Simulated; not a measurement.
# Pt4Sn4Hf4, r2SCAN: a self-consistent calculation at fixed positions

Program: an electronic-structure code (development build), plane waves with its own PAW datasets. The cell is a slab in vacuum. It was generated, and needn't be a real material.

## Input

Lengths are in Å, energies in eV and positions fractional. Keys for the starting density, mixing and convergence are left out.

```yaml
crystal:
  lattice:
    - [4.589464, 0.0, 0.0]
    - [2.242368, 4.05254, 0.0]
    - [0.0, 0.0, 30.84291094]
  atoms:
    - { symbol: Pt, position: [0.562584, 0.574206, 0.27559007] }
    - { symbol: Pt, position: [0.924061, 0.828727, 0.40059039] }
    - { symbol: Pt, position: [0.265074, 0.174281, 0.51259672] }
    - { symbol: Pt, position: [0.592616, 0.575577, 0.63249318] }
    - { symbol: Sn, position: [0.27585, 0.173235, 0.3408841] }
    - { symbol: Sn, position: [0.534163, 0.535853, 0.4567605] }
    - { symbol: Sn, position: [0.961565, 0.846373, 0.57527498] }
    - { symbol: Sn, position: [0.274326, 0.183067, 0.69755687] }
    - { symbol: Hf, position: [0.562169, 0.557159, 0.36690332] }
    - { symbol: Hf, position: [0.902483, 0.898476, 0.48679443] }
    - { symbol: Hf, position: [0.301191, 0.157784, 0.60301543] }
    - { symbol: Hf, position: [0.593655, 0.567926, 0.72440993] }
kpoints:
  mp_grid: { grid: [5, 5, 1], shift: [0.5, 0.0, 0.0] }
magnetization:
  spin_polarized: false
scf:
  occupations: { method: fermi_dirac }
  lower_state_search: "off"
hamiltonian:
  pseudopotentials: { kind: paw }
  xc: r2scan
efield:
  axis: 3
  dipole_correction: true
  amplitude: 0.128
basis:
  ecutwfc: 500
```

## Result

- Free energy: -137230.8345 eV per cell, -11435.9029 eV per atom (its zero depends on the PAW datasets)
- Energy extrapolated to zero smearing: -137230.6999 eV per cell
- Valence electrons: 232
- k-points at the start of the run: 13
- Spin: not polarised

Electrons near each atom are the smooth valence density's integral over a sphere (radii in Å: Pt 1.40, Sn 1.40, Hf 1.40). The spheres may overlap, only waves up to 11 Å⁻¹ are summed, and the values aren't ionic charges.

| Atom | Electrons |
|---|---|
| Pt 1 | 16.67 |
| Pt 2 | 17.00 |
| Pt 3 | 17.03 |
| Pt 4 | 17.00 |
| Sn 5 | 12.28 |
| Sn 6 | 12.45 |
| Sn 7 | 12.47 |
| Sn 8 | 12.50 |
| Hf 9 | 24.06 |
| Hf 10 | 24.16 |
| Hf 11 | 24.07 |
| Hf 12 | 23.82 |

Long-wave Fourier components of the smooth valence density, as its integral over the cell times exp(-iG·r), in electrons:

| h k l | d, Å | Re | Im |
|---|---|---|---|
| 0 0 1 | 30.843 | -153 | 10.3 |
| 0 0 2 | 15.421 | 13.1 | -1.07 |
| 0 0 3 | 10.281 | 39.9 | -12.1 |
| 0 0 4 | 7.711 | -5.79 | 4.70 |
| 0 0 5 | 6.169 | -14.7 | 13.0 |
| 0 0 6 | 5.141 | -2.23 | -8.14 |
| 0 0 7 | 4.406 | -6.95 | -23.4 |
| 0 1 0 | 4.053 | -16.5 | 15.2 |
| 0 1 1 | 4.018 | 5.46 | -2.87 |
| 0 1 -1 | 4.018 | -26.0 | -15.7 |
| 1 0 0 | 4.016 | -41.4 | 1.26 |
| 1 0 1 | 3.982 | 19.3 | -0.42 |
| 1 0 -1 | 3.982 | -5.01 | 7.62 |
| 1 1 0 | 3.971 | 8.73 | -30.8 |

This state isn't known to be the ground state.
